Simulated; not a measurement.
# LiBr, PBE: a self-consistent calculation at fixed positions

Program: an electronic-structure code (development build), plane waves with its own PAW datasets. The cell is a known structure type with other elements put in, at an estimated volume. It was generated, and needn't be a real material.

## Input

Lengths are in Å, energies in eV and positions fractional. Keys for the starting density, mixing and convergence are left out.

```yaml
crystal:
  lattice:
    - [0.0, 2.70099, 2.70099]
    - [2.70099, 0.0, 2.70099]
    - [2.70099, 2.70099, 0.0]
  atoms:
    - { symbol: Li, position: [0.0, 0.0, 0.0] }
    - { symbol: Br, position: [0.5, 0.5, 0.5] }
kpoints:
  mp_grid: { grid: [6, 6, 6], shift: [0.0, 0.0, 0.0] }
magnetization:
  spin_polarized: false
scf:
  occupations: { method: gaussian, width: 0.0135 }
  lower_state_search: "off"
hamiltonian:
  pseudopotentials: { kind: paw }
  xc: pbe
basis:
  ecutwfc: 420
```

## Result

- Free energy: -2990.9464 eV per cell, -1495.4732 eV per atom (its zero depends on the PAW datasets)
- Energy extrapolated to zero smearing: -2990.9464 eV per cell
- Valence electrons: 10
- k-points at the start of the run: 16
- Spin: not polarised

Electrons near each atom are the smooth valence density's integral over a sphere (radii in Å: Li 1.40, Br 1.40). The spheres may overlap, only waves up to 11 Å⁻¹ are summed, and the values aren't ionic charges.

| Atom | Electrons |
|---|---|
| Li 1 | 2.61 |
| Br 2 | 6.16 |

Long-wave Fourier components of the smooth valence density, as its integral over the cell times exp(-iG·r), in electrons:

| h k l | d, Å | Re | Im |
|---|---|---|---|
| 0 0 1 | 3.119 | -1.26 | 0.00 |
| 0 1 0 | 3.119 | -1.26 | 0.00 |
| 1 0 0 | 3.119 | -1.26 | 0.00 |
| 1 1 1 | 3.119 | -1.26 | 0.00 |
| 0 1 1 | 2.701 | 4.02 | 0.00 |
| 1 0 1 | 2.701 | 4.02 | 0.00 |
| 1 1 0 | 2.701 | 4.02 | 0.00 |
| 0 1 -1 | 1.910 | 2.01 | 0.00 |
| 1 0 -1 | 1.910 | 2.01 | 0.00 |
| 1 1 2 | 1.910 | 2.01 | 0.00 |
| 1 2 1 | 1.910 | 2.01 | 0.00 |
| 1 -1 0 | 1.910 | 2.01 | 0.00 |
| 2 1 1 | 1.910 | 2.01 | 0.00 |
| 0 1 2 | 1.629 | 1.29 | 0.00 |

This state isn't known to be the ground state.
